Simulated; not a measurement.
# S4Na6Au2, a composed functional: a self-consistent calculation at fixed positions

Program: an electronic-structure code (development build), plane waves with its own PAW datasets. The cell is a slab in vacuum. It was generated, and needn't be a real material.

## Input

Lengths are in Å, energies in eV and positions fractional. Keys for the starting density, mixing and convergence are left out.

```yaml
crystal:
  lattice:
    - [7.212615, 0.0, 0.0]
    - [3.221265, 6.352965, 0.0]
    - [0.0, 0.0, 16.96884]
  atoms:
    - { symbol: S, position: [0.371084, 0.396886, 0.286801] }
    - { symbol: S, position: [0.412288, 0.35541, 0.011175] }
    - { symbol: S, position: [0.08101, 0.970447, 0.210775] }
    - { symbol: S, position: [0.737836, 0.747121, 0.118704] }
    - { symbol: Na, position: [0.758345, 0.434173, 0.221172] }
    - { symbol: Na, position: [0.22466, 0.833572, 0.330456] }
    - { symbol: Na, position: [0.335439, 0.058966, 0.093606] }
    - { symbol: Na, position: [0.64173, 0.975973, 0.253586] }
    - { symbol: Na, position: [0.157541, 0.566006, 0.142962] }
    - { symbol: Na, position: [0.831564, 0.045119, 0.076291] }
    - { symbol: Au, position: [0.198807, 0.219717, 0.256466] }
    - { symbol: Au, position: [0.542723, 0.594191, 0.063829] }
kpoints:
  mp_grid: { grid: [3, 3, 1], shift: [0.5, 0.5, 0.0] }
magnetization:
  spin_polarized: false
scf:
  occupations: { method: gaussian, width: 0.0215 }
  lower_state_search: "off"
hamiltonian:
  pseudopotentials: { kind: paw }
  xc: { exchange: rpw86, correlation: pbe }
basis:
  ecutwfc: 420
```

## Result

- Free energy: -39103.4124 eV per cell, -3258.6177 eV per atom (its zero depends on the PAW datasets)
- Energy extrapolated to zero smearing: -39103.4124 eV per cell
- Valence electrons: 116
- k-points at the start of the run: 5
- Spin: not polarised

Electrons near each atom are the smooth valence density's integral over a sphere (radii in Å: S 1.32, Na 1.40, Au 1.40). The spheres may overlap, only waves up to 11 Å⁻¹ are summed, and the values aren't ionic charges.

| Atom | Electrons |
|---|---|
| S 1 | 5.44 |
| S 2 | 5.20 |
| S 3 | 5.38 |
| S 4 | 5.42 |
| Na 5 | 8.25 |
| Na 6 | 8.41 |
| Na 7 | 8.29 |
| Na 8 | 8.29 |
| Na 9 | 8.32 |
| Na 10 | 8.26 |
| Au 11 | 18.03 |
| Au 12 | 17.84 |

Long-wave Fourier components of the smooth valence density, as its integral over the cell times exp(-iG·r), in electrons:

| h k l | d, Å | Re | Im |
|---|---|---|---|
| 0 0 1 | 16.969 | 44.8 | -82.9 |
| 0 0 2 | 8.484 | -24.0 | -36.3 |
| 1 0 0 | 6.433 | -14.2 | -15.8 |
| 0 1 0 | 6.353 | -0.91 | -5.45 |
| 1 1 0 | 6.107 | -0.38 | -8.84 |
| 1 0 1 | 6.015 | -31.1 | 8.70 |
| 1 0 -1 | 6.015 | 0.04 | 6.25 |
| 0 1 1 | 5.950 | -16.7 | -0.80 |
| 0 1 -1 | 5.950 | -1.20 | 8.22 |
| 1 1 1 | 5.746 | -3.54 | 4.48 |
| 1 1 -1 | 5.746 | 12.4 | -9.20 |
| 0 0 3 | 5.656 | 5.91 | -0.27 |
| 1 0 2 | 5.126 | -5.83 | 20.7 |
| 1 0 -2 | 5.126 | -28.1 | 8.49 |

This state isn't known to be the ground state.
